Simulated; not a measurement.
# Ir3Hf, r2SCAN: a self-consistent calculation at fixed positions

Program: an electronic-structure code (development build), plane waves with its own PAW datasets. The cell matches entry 1537853 of the Crystallography Open Database, at 1.006 times its volume per atom.

## Input

Lengths are in Å, energies in eV and positions fractional. Keys for the starting density, mixing and convergence are left out.

```yaml
crystal:
  lattice:
    - [3.94314424, 0.0, 0.0]
    - [0.0, 3.94314424, 0.0]
    - [0.0, 0.0, 3.94314424]
  atoms:
    - { symbol: Ir, position: [0.0, 0.5, 0.5] }
    - { symbol: Ir, position: [0.5, 0.0, 0.5] }
    - { symbol: Ir, position: [0.5, 0.5, 0.0] }
    - { symbol: Hf, position: [0.0, 0.0, 0.0] }
kpoints:
  mp_grid: { grid: [5, 5, 5], shift: [0.5, 0.5, 0.5] }
magnetization:
  spin_polarized: false
scf:
  occupations: { method: fermi_dirac }
  lower_state_search: "off"
hamiltonian:
  pseudopotentials: { kind: paw }
  xc: r2scan
basis:
  ecutwfc: 500
```

## Result

- Free energy: -51582.6279 eV per cell, -12895.6570 eV per atom (its zero depends on the PAW datasets)
- Energy extrapolated to zero smearing: -51582.5718 eV per cell
- Valence electrons: 77
- k-points at the start of the run: 10
- Spin: not polarised

Electrons near each atom are the smooth valence density's integral over a sphere (radii in Å: Ir 1.40, Hf 1.40). The spheres may overlap, only waves up to 11 Å⁻¹ are summed, and the values aren't ionic charges.

| Atom | Electrons |
|---|---|
| Ir 1 | 16.18 |
| Ir 2 | 16.18 |
| Ir 3 | 16.18 |
| Hf 4 | 24.29 |

Long-wave Fourier components of the smooth valence density, as its integral over the cell times exp(-iG·r), in electrons:

| h k l | d, Å | Re | Im |
|---|---|---|---|
| 0 0 1 | 3.943 | 7.89 | 0.00 |
| 0 1 0 | 3.943 | 7.89 | 0.00 |
| 1 0 0 | 3.943 | 7.89 | 0.00 |
| 0 1 1 | 2.788 | 7.29 | 0.00 |
| 0 1 -1 | 2.788 | 7.29 | 0.00 |
| 1 0 1 | 2.788 | 7.29 | 0.00 |
| 1 0 -1 | 2.788 | 7.29 | 0.00 |
| 1 1 0 | 2.788 | 7.29 | 0.00 |
| 1 -1 0 | 2.788 | 7.29 | 0.00 |
| 1 1 1 | 2.277 | 35.0 | 0.00 |
| 1 1 -1 | 2.277 | 35.0 | 0.00 |
| 1 -1 1 | 2.277 | 35.0 | 0.00 |
| 1 -1 -1 | 2.277 | 35.0 | 0.00 |
| 0 0 2 | 1.972 | 28.5 | 0.00 |

This state isn't known to be the ground state.
